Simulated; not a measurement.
# B2Ni3La, PBE: a self-consistent calculation at fixed positions

Program: an electronic-structure code (development build), plane waves with its own PAW datasets. The cell is disordered. It was generated, and needn't be a real material.

## Input

Lengths are in Å, energies in eV and positions fractional. Keys for the starting density, mixing and convergence are left out.

```yaml
crystal:
  lattice:
    - [4.299258, -0.385355, 0.067597]
    - [0.090117, 4.218392, 0.334062]
    - [-0.095411, 0.065668, 4.294336]
  atoms:
    - { symbol: B, position: [0.653434, 0.35458, 0.12274] }
    - { symbol: B, position: [0.990627, 0.589172, 0.970904] }
    - { symbol: Ni, position: [0.273392, 0.252402, 0.857139] }
    - { symbol: Ni, position: [0.255646, 0.432945, 0.344779] }
    - { symbol: Ni, position: [0.475893, 0.774596, 0.963346] }
    - { symbol: La, position: [0.864295, 0.896124, 0.457598] }
kpoints:
  mp_grid: { grid: [4, 4, 4], shift: [0.0, 0.5, 0.0] }
magnetization:
  spin_polarized: false
scf:
  occupations: { method: fermi_dirac }
  lower_state_search: "off"
hamiltonian:
  pseudopotentials: { kind: paw }
  xc: pbe
basis:
  ecutwfc: 420
```

## Result

- Free energy: -24079.9703 eV per cell, -4013.3284 eV per atom (its zero depends on the PAW datasets)
- Energy extrapolated to zero smearing: -24079.8963 eV per cell
- Valence electrons: 71
- k-points at the start of the run: 32
- Spin: not polarised

Electrons near each atom are the smooth valence density's integral over a sphere (radii in Å: B 1.15, Ni 1.38, La 1.40). The spheres may overlap, only waves up to 11 Å⁻¹ are summed, and the values aren't ionic charges.

| Atom | Electrons |
|---|---|
| B 1 | 2.95 |
| B 2 | 2.98 |
| Ni 3 | 18.16 |
| Ni 4 | 18.21 |
| Ni 5 | 18.12 |
| La 6 | 8.48 |

Long-wave Fourier components of the smooth valence density, as its integral over the cell times exp(-iG·r), in electrons:

| h k l | d, Å | Re | Im |
|---|---|---|---|
| 1 0 0 | 4.308 | -13.0 | -26.6 |
| 0 0 1 | 4.277 | 13.4 | 0.07 |
| 0 1 0 | 4.205 | -9.87 | -3.18 |
| 0 1 1 | 3.149 | 6.63 | 15.6 |
| 1 -1 0 | 3.114 | 18.2 | 22.4 |
| 1 0 -1 | 3.038 | -17.3 | -0.71 |
| 1 0 1 | 3.033 | -14.6 | -8.98 |
| 1 1 0 | 2.914 | -17.9 | 5.61 |
| 0 1 -1 | 2.868 | 1.57 | -4.54 |
| 1 -1 -1 | 2.606 | -10.5 | -1.11 |
| 1 1 1 | 2.483 | 5.93 | -25.7 |
| 1 -1 1 | 2.437 | 4.83 | 6.07 |
| 1 1 -1 | 2.340 | -15.8 | -12.1 |
| 2 0 0 | 2.154 | -10.9 | 8.61 |

This state isn't known to be the ground state.
